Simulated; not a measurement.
# TmF4, PBE: a self-consistent calculation at fixed positions

Program: an electronic-structure code (development build), plane waves with its own PAW datasets. The system is an isolated atom, molecule or cluster in a periodic box.

## Input

Lengths are in Å, energies in eV and positions fractional. Keys for the starting density, mixing and convergence are left out.

```yaml
crystal:
  lattice:
    - [10.803731, 0.0, 0.0]
    - [0.0, 10.803731, 0.0]
    - [0.0, 0.0, 10.803731]
  atoms:
    - { symbol: Tm, position: [0.5, 0.5, 0.5] }
    - { symbol: F, position: [0.636489454, 0.636489454, 0.636489454] }
    - { symbol: F, position: [0.636489454, 0.363510546, 0.363510546] }
    - { symbol: F, position: [0.363510546, 0.636489454, 0.363510546] }
    - { symbol: F, position: [0.363510546, 0.363510546, 0.636489454] }
  symmetry: { detect: false, time_reversal: true }
kpoints:
  mp_grid: { grid: [1, 1, 1], shift: [0.0, 0.0, 0.0] }
magnetization:
  spin_polarized: false
scf:
  occupations: { method: fermi_dirac, width: 0.0341 }
  lower_state_search: "off"
hamiltonian:
  pseudopotentials: { kind: paw }
  xc: pbe
basis:
  ecutwfc: 420
```

## Result

- Free energy: -16141.5445 eV per cell, -3228.3089 eV per atom (its zero depends on the PAW datasets)
- Energy extrapolated to zero smearing: -16141.4490 eV per cell
- Valence electrons: 51
- k-points at the start of the run: 1
- Spin: not polarised

Electrons near each atom are the smooth valence density's integral over a sphere (radii in Å: Tm 1.40, F 0.96). The spheres may overlap, only waves up to 11 Å⁻¹ are summed, and the values aren't ionic charges.

| Atom | Electrons |
|---|---|
| Tm 1 | 20.38 |
| F 2 | 6.49 |
| F 3 | 6.49 |
| F 4 | 6.49 |
| F 5 | 6.49 |

Long-wave Fourier components of the smooth valence density, as its integral over the cell times exp(-iG·r), in electrons:

| h k l | d, Å | Re | Im |
|---|---|---|---|
| 0 0 1 | 10.804 | -39.7 | 0.00 |
| 0 1 0 | 10.804 | -39.7 | 0.00 |
| 1 0 0 | 10.804 | -39.7 | 0.00 |
| 0 1 1 | 7.639 | 32.4 | 0.00 |
| 0 1 -1 | 7.639 | 32.4 | 0.00 |
| 1 0 1 | 7.639 | 32.4 | 0.00 |
| 1 0 -1 | 7.639 | 32.4 | 0.00 |
| 1 1 0 | 7.639 | 32.4 | 0.00 |
| 1 -1 0 | 7.639 | 32.4 | 0.00 |
| 1 1 1 | 6.237 | -27.5 | -11.8 |
| 1 1 -1 | 6.237 | -27.5 | 11.8 |
| 1 -1 1 | 6.237 | -27.5 | 11.8 |
| 1 -1 -1 | 6.237 | -27.5 | -11.8 |
| 0 0 2 | 5.402 | 15.5 | 0.00 |

This state isn't known to be the ground state.
